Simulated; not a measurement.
# CoFeO4Tl2, BLYP: a self-consistent calculation at fixed positions

Program: an electronic-structure code (development build), plane waves with its own PAW datasets. The cell is a crystal's, with a point defect. It was generated, and needn't be a real material.

## Input

Lengths are in Å, energies in eV and positions fractional. Keys for the starting density, mixing and convergence are left out.

```yaml
crystal:
  lattice:
    - [5.566173, -0.043665, 0.105257]
    - [-2.820902, 4.859048, -0.000771]
    - [0.117611, -3.172241, 4.724897]
  atoms:
    - { symbol: Co, position: [0.357161, 0.729337, 0.082167] }
    - { symbol: Fe, position: [0.655501, 0.273554, 0.888882] }
    - { symbol: O, position: [0.503189, 0.023277, 0.528394] }
    - { symbol: O, position: [0.510661, 0.98202, 0.967388] }
    - { symbol: O, position: [0.987196, 0.493842, 0.004378] }
    - { symbol: O, position: [0.520068, 0.548423, 0.035715] }
    - { symbol: Tl, position: [0.122112, 0.241395, 0.339491] }
    - { symbol: Tl, position: [0.858834, 0.752717, 0.628941] }
kpoints:
  mp_grid: { grid: [4, 5, 4], shift: [0.5, 0.0, 0.5] }
magnetization:
  spin_polarized: false
scf:
  occupations: { method: fermi_dirac }
  lower_state_search: "off"
hamiltonian:
  pseudopotentials: { kind: paw }
  xc: blyp
basis:
  ecutwfc: 420
```

## Result

- Free energy: -34839.0586 eV per cell, -4354.8823 eV per atom (its zero depends on the PAW datasets)
- Energy extrapolated to zero smearing: -34838.9470 eV per cell
- Valence electrons: 83
- k-points at the start of the run: 40
- Spin: not polarised

Electrons near each atom are the smooth valence density's integral over a sphere (radii in Å: Co 1.39, Fe 1.40, O 0.95, Tl 1.40). The spheres may overlap, only waves up to 11 Å⁻¹ are summed, and the values aren't ionic charges.

| Atom | Electrons |
|---|---|
| Co 1 | 18.89 |
| Fe 2 | 18.49 |
| O 3 | 5.62 |
| O 4 | 5.82 |
| O 5 | 5.98 |
| O 6 | 5.79 |
| Tl 7 | 11.14 |
| Tl 8 | 11.14 |

Long-wave Fourier components of the smooth valence density, as its integral over the cell times exp(-iG·r), in electrons:

| h k l | d, Å | Re | Im |
|---|---|---|---|
| 0 0 1 | 4.756 | 21.9 | 1.01 |
| 1 0 0 | 4.601 | -14.5 | 2.09 |
| 1 -1 0 | 4.566 | -16.2 | 3.02 |
| 0 1 -1 | 4.549 | -15.0 | 0.98 |
| 1 -1 1 | 4.057 | -4.30 | 0.22 |
| 0 1 0 | 4.045 | -2.88 | 2.37 |
| 1 0 -1 | 3.897 | 2.11 | 1.07 |
| 1 0 1 | 2.923 | -35.0 | -3.35 |
| 1 -1 -1 | 2.844 | -35.4 | 8.05 |
| 0 1 -2 | 2.841 | -34.7 | 5.42 |
| 1 -2 1 | 2.809 | 35.7 | 2.80 |
| 2 -1 0 | 2.781 | 34.9 | -1.45 |
| 1 1 -1 | 2.770 | 35.0 | -4.06 |
| 1 -1 2 | 2.485 | -8.15 | -0.78 |

This state isn't known to be the ground state.
